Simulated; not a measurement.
# TbTl, r2SCAN: a self-consistent calculation at fixed positions

Program: an electronic-structure code (development build), plane waves with its own PAW datasets. The cell is a known structure type with other elements put in, at an estimated volume. It was generated, and needn't be a real material.

## Input

Lengths are in Å, energies in eV and positions fractional. Keys for the starting density, mixing and convergence are left out.

```yaml
crystal:
  lattice:
    - [3.739819, 0.0, 0.0]
    - [0.0, 3.739819, 0.0]
    - [0.0, 0.0, 3.739819]
  atoms:
    - { symbol: Tb, position: [0.5, 0.5, 0.5] }
    - { symbol: Tl, position: [0.0, 0.0, 0.0] }
kpoints:
  mp_grid: { grid: [5, 5, 5], shift: [0.5, 0.5, 0.5] }
magnetization:
  spin_polarized: false
scf:
  occupations: { method: methfessel_paxton, width: 0.1295 }
hamiltonian:
  pseudopotentials: { kind: paw }
  xc: r2scan
basis:
  ecutwfc: 500
```

## Result

- Free energy: -21410.8021 eV per cell, -10705.4011 eV per atom (its zero depends on the PAW datasets)
- Energy extrapolated to zero smearing: -21410.8056 eV per cell
- Valence electrons: 32
- k-points at the start of the run: 63 (the crystal's symmetry wasn't imposed)
- Spin: not polarised

Electrons near each atom are the smooth valence density's integral over a sphere (radii in Å: Tb 1.40, Tl 1.40). The spheres may overlap, only waves up to 11 Å⁻¹ are summed, and the values aren't ionic charges.

| Atom | Electrons |
|---|---|
| Tb 1 | 16.82 |
| Tl 2 | 11.49 |

Long-wave Fourier components of the smooth valence density, as its integral over the cell times exp(-iG·r), in electrons:

| h k l | d, Å | Re | Im |
|---|---|---|---|
| 0 0 1 | 3.740 | -4.85 | 0.00 |
| 0 1 0 | 3.740 | -4.85 | 0.00 |
| 1 0 0 | 3.740 | -4.85 | 0.00 |
| 0 1 1 | 2.644 | 16.4 | 0.00 |
| 0 1 -1 | 2.644 | 16.4 | 0.00 |
| 1 0 1 | 2.644 | 16.4 | 0.00 |
| 1 0 -1 | 2.644 | 16.4 | 0.00 |
| 1 1 0 | 2.644 | 16.4 | 0.00 |
| 1 -1 0 | 2.644 | 16.4 | 0.00 |
| 1 1 1 | 2.159 | -4.32 | 0.00 |
| 1 1 -1 | 2.159 | -4.32 | 0.00 |
| 1 -1 1 | 2.159 | -4.32 | 0.00 |
| 1 -1 -1 | 2.159 | -4.32 | 0.00 |
| 0 0 2 | 1.870 | 10.3 | 0.00 |

This state isn't known to be the ground state.
